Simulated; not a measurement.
# Ag2O2Co, a composed functional: a self-consistent calculation at fixed positions

Program: an electronic-structure code (development build), plane waves with its own PAW datasets. The cell is a known structure type with other elements put in, at an estimated volume. It was generated, and needn't be a real material.

## Input

Lengths are in Å, energies in eV and positions fractional. Keys for the starting density, mixing and convergence are left out.

```yaml
crystal:
  lattice:
    - [2.91390127, 0.0, 0.0]
    - [-1.45695063, 2.52351498, 0.0]
    - [-1.45695063, 0.84117133, 8.02791845]
  atoms:
    - { symbol: Ag, position: [0.2137, 0.7863, 0.6411] }
    - { symbol: Ag, position: [0.7863, 0.2137, 0.3589] }
    - { symbol: O, position: [0.3762, 0.6238, 0.1286] }
    - { symbol: O, position: [0.6238, 0.3762, 0.8714] }
    - { symbol: Co, position: [0.0, 0.0, 0.0] }
kpoints:
  mp_grid: { grid: [5, 5, 1], shift: [0, 0, 0] }
magnetization:
  spin_polarized: false
scf:
  occupations: { method: fermi_dirac, width: 0.0691 }
hamiltonian:
  pseudopotentials: { kind: paw }
  xc:
    exchange: hjs_pbesol
    correlation: pbesol
    exx: { coeff: 0.324, omega: 0.259 }
basis:
  ecutwfc: 420
```

## Result

The hybrid ran on the mesh above. Its free energy and density were then corrected to a 7×7×3 mesh, by adding the change that a PBEsol run showed between the two meshes.

- Free energy: -21328.5695 eV per cell, -4265.7139 eV per atom (its zero depends on the PAW datasets)
- Valence electrons: 67
- k-points at the start of the run: 9
- Spin: not polarised

Electrons near each atom are the smooth valence density's integral over a sphere (radii in Å: Ag 1.40, O 0.95, Co 1.39). The spheres may overlap, only waves up to 11 Å⁻¹ are summed, and the values aren't ionic charges.

| Atom | Electrons |
|---|---|
| Ag 1 | 18.07 |
| Ag 2 | 18.07 |
| O 3 | 5.68 |
| O 4 | 5.68 |
| Co 5 | 17.31 |

Long-wave Fourier components of the smooth valence density, as its integral over the cell times exp(-iG·r), in electrons:

| h k l | d, Å | Re | Im |
|---|---|---|---|
| 0 0 1 | 8.028 | 1.57 | 0.00 |
| 0 0 2 | 4.014 | 7.68 | 0.00 |
| 0 0 3 | 2.676 | 25.9 | 0.00 |
| 1 -1 -1 | 2.510 | 10.7 | 0.00 |
| 0 1 0 | 2.510 | 10.7 | 0.00 |
| 1 0 0 | 2.510 | 10.7 | 0.00 |
| 1 0 -1 | 2.470 | -8.03 | 0.00 |
| 1 -1 0 | 2.470 | -8.04 | 0.00 |
| 0 1 1 | 2.470 | -8.03 | 0.00 |
| 1 0 1 | 2.327 | 15.8 | 0.00 |
| 1 -1 -2 | 2.327 | 15.8 | 0.00 |
| 0 1 -1 | 2.327 | 15.8 | 0.00 |
| 1 0 -2 | 2.235 | 33.1 | 0.00 |
| 0 1 2 | 2.235 | 33.1 | 0.00 |

This state isn't known to be the ground state.
